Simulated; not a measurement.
# CdSn2K4, PBE with spin-orbit coupling: a self-consistent calculation at fixed positions

Program: an electronic-structure code (development build), plane waves with its own PAW datasets. The cell is a known structure type with other elements put in, at an estimated volume. It was generated, and needn't be a real material.

## Input

Lengths are in Å, energies in eV and positions fractional. Keys for the starting density, mixing and convergence are left out.

```yaml
crystal:
  lattice:
    - [0.0, 6.429865, 0.0]
    - [6.429865, 0.0, 0.0]
    - [3.214932, 3.214932, -6.231471]
  atoms:
    - { symbol: Cd, position: [0.0, 0.0, 0.0] }
    - { symbol: Sn, position: [0.75, 0.25, 0.5] }
    - { symbol: Sn, position: [0.5, 0.5, 0.0] }
    - { symbol: K, position: [0.395, 0.405, 0.73] }
    - { symbol: K, position: [0.595, 0.125, 0.27] }
    - { symbol: K, position: [0.875, 0.865, 0.73] }
    - { symbol: K, position: [0.135, 0.605, 0.27] }
kpoints:
  mp_grid: { grid: [3, 3, 3], shift: [0.0, 0.0, 0.0] }
magnetization:
  noncollinear: true
  spin_orbit: true
scf:
  occupations: { method: gaussian, width: 0.2044 }
hamiltonian:
  pseudopotentials: { kind: paw_fr }
  xc: pbe
basis:
  ecutwfc: 420
```

## Result

- Free energy: -26453.2146 eV per cell, -3779.0307 eV per atom (its zero depends on the PAW datasets)
- Energy extrapolated to zero smearing: -26453.1720 eV per cell
- Valence electrons: 84
- k-points at the start of the run: 6
- Spin: spinor wavefunctions, with every site's spin moment under 0.01 μB

Electrons near each atom are the smooth valence density's integral over a sphere (radii in Å: Cd 1.40, Sn 1.40, K 1.40). The spheres may overlap, only waves up to 11 Å⁻¹ are summed, and the values aren't ionic charges.

| Atom | Electrons |
|---|---|
| Cd 1 | 18.74 |
| Sn 2 | 12.34 |
| Sn 3 | 12.35 |
| K 4 | 8.03 |
| K 5 | 8.03 |
| K 6 | 8.03 |
| K 7 | 8.03 |

Long-wave Fourier components of the smooth valence density, as its integral over the cell times exp(-iG·r), in electrons:

| h k l | d, Å | Re | Im |
|---|---|---|---|
| 0 0 1 | 6.231 | 14.4 | 0.00 |
| 0 1 0 | 5.714 | 3.98 | -11.3 |
| 0 1 1 | 5.714 | 3.98 | 11.3 |
| 1 0 0 | 5.714 | 3.98 | 11.3 |
| 1 0 1 | 5.714 | 3.98 | -11.3 |
| 1 1 1 | 4.547 | 16.9 | 0.00 |
| 1 -1 0 | 4.547 | 16.9 | 0.00 |
| 1 1 0 | 3.673 | 34.1 | 22.8 |
| 1 1 2 | 3.673 | 34.1 | -22.8 |
| 1 -1 1 | 3.673 | 34.1 | 22.8 |
| 1 -1 -1 | 3.673 | 34.1 | -22.8 |
| 0 1 2 | 3.489 | 7.33 | -9.65 |
| 0 1 -1 | 3.489 | 7.33 | 9.65 |
| 1 0 2 | 3.489 | 7.33 | 9.65 |

This state isn't known to be the ground state.
